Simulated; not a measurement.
# Se8Ho4Mn2, PBE: a self-consistent calculation at fixed positions

Program: an electronic-structure code (development build), plane waves with its own PAW datasets. The cell is a known structure type with other elements put in, then strained and with its atoms displaced. It was generated, and needn't be a real material.

## Input

Lengths are in Å, energies in eV and positions fractional. Keys for the starting density, mixing and convergence are left out.

```yaml
crystal:
  lattice:
    - [0.091872, 5.642831, 5.665214]
    - [5.724516, 0.091789, 5.665297]
    - [5.729084, 5.647483, 0.08722]
  atoms:
    - { symbol: Se, position: [0.269933, 0.242672, 0.255142] }
    - { symbol: Se, position: [0.268241, 0.737347, 0.74944] }
    - { symbol: Se, position: [0.2487, 0.256805, 0.739606] }
    - { symbol: Se, position: [0.74226, 0.268358, 0.743119] }
    - { symbol: Se, position: [0.720664, 0.263027, 0.256279] }
    - { symbol: Se, position: [0.737635, 0.746122, 0.743254] }
    - { symbol: Se, position: [0.252355, 0.724872, 0.26619] }
    - { symbol: Se, position: [0.74293, 0.747468, 0.266965] }
    - { symbol: Ho, position: [0.509091, 0.502809, 0.49193] }
    - { symbol: Ho, position: [0.003693, 0.496349, 0.498849] }
    - { symbol: Ho, position: [0.498329, 0.51139, 0.995516] }
    - { symbol: Ho, position: [0.507378, 0.998573, 0.498806] }
    - { symbol: Mn, position: [0.132569, 0.112502, 0.131104] }
    - { symbol: Mn, position: [0.878851, 0.878461, 0.87166] }
kpoints:
  mp_grid: { grid: [3, 3, 3], shift: [0.0, 0.5, 0.0] }
magnetization:
  spin_polarized: false
scf:
  occupations: { method: fermi_dirac }
  lower_state_search: "off"
hamiltonian:
  pseudopotentials: { kind: paw }
  xc: pbe
basis:
  ecutwfc: 420
```

## Result

- Free energy: -96830.5026 eV per cell, -6916.4645 eV per atom (its zero depends on the PAW datasets)
- Energy extrapolated to zero smearing: -96829.0525 eV per cell
- Valence electrons: 242
- k-points at the start of the run: 14
- Spin: not polarised

Electrons near each atom are the smooth valence density's integral over a sphere (radii in Å: Se 1.40, Ho 1.40, Mn 1.40). The spheres may overlap, only waves up to 11 Å⁻¹ are summed, and the values aren't ionic charges.

| Atom | Electrons |
|---|---|
| Se 1 | 15.11 |
| Se 2 | 15.14 |
| Se 3 | 15.09 |
| Se 4 | 15.13 |
| Se 5 | 15.15 |
| Se 6 | 15.15 |
| Se 7 | 15.18 |
| Se 8 | 15.15 |
| Ho 9 | 19.08 |
| Ho 10 | 19.07 |
| Ho 11 | 19.11 |
| Ho 12 | 19.10 |
| Mn 13 | 14.06 |
| Mn 14 | 14.08 |

Long-wave Fourier components of the smooth valence density, as its integral over the cell times exp(-iG·r), in electrons:

| h k l | d, Å | Re | Im |
|---|---|---|---|
| 1 1 1 | 6.609 | 25.5 | -0.20 |
| 0 0 1 | 6.474 | -24.9 | -0.73 |
| 1 0 0 | 6.468 | -27.0 | 0.52 |
| 0 1 0 | 6.467 | -23.9 | 1.90 |
| 0 1 1 | 5.680 | 0.59 | -0.16 |
| 1 1 0 | 5.621 | 0.82 | -0.43 |
| 1 0 1 | 5.598 | -0.94 | 0.34 |
| 1 2 1 | 4.026 | -24.2 | 2.16 |
| 1 1 2 | 4.021 | -24.2 | 1.48 |
| 2 1 1 | 3.997 | -24.8 | 1.23 |
| 1 0 -1 | 3.965 | 24.0 | -4.54 |
| 1 -1 0 | 3.954 | 24.3 | -0.50 |
| 0 1 -1 | 3.936 | 24.2 | 1.34 |
| 1 2 2 | 3.453 | -43.6 | 1.39 |

This state isn't known to be the ground state.
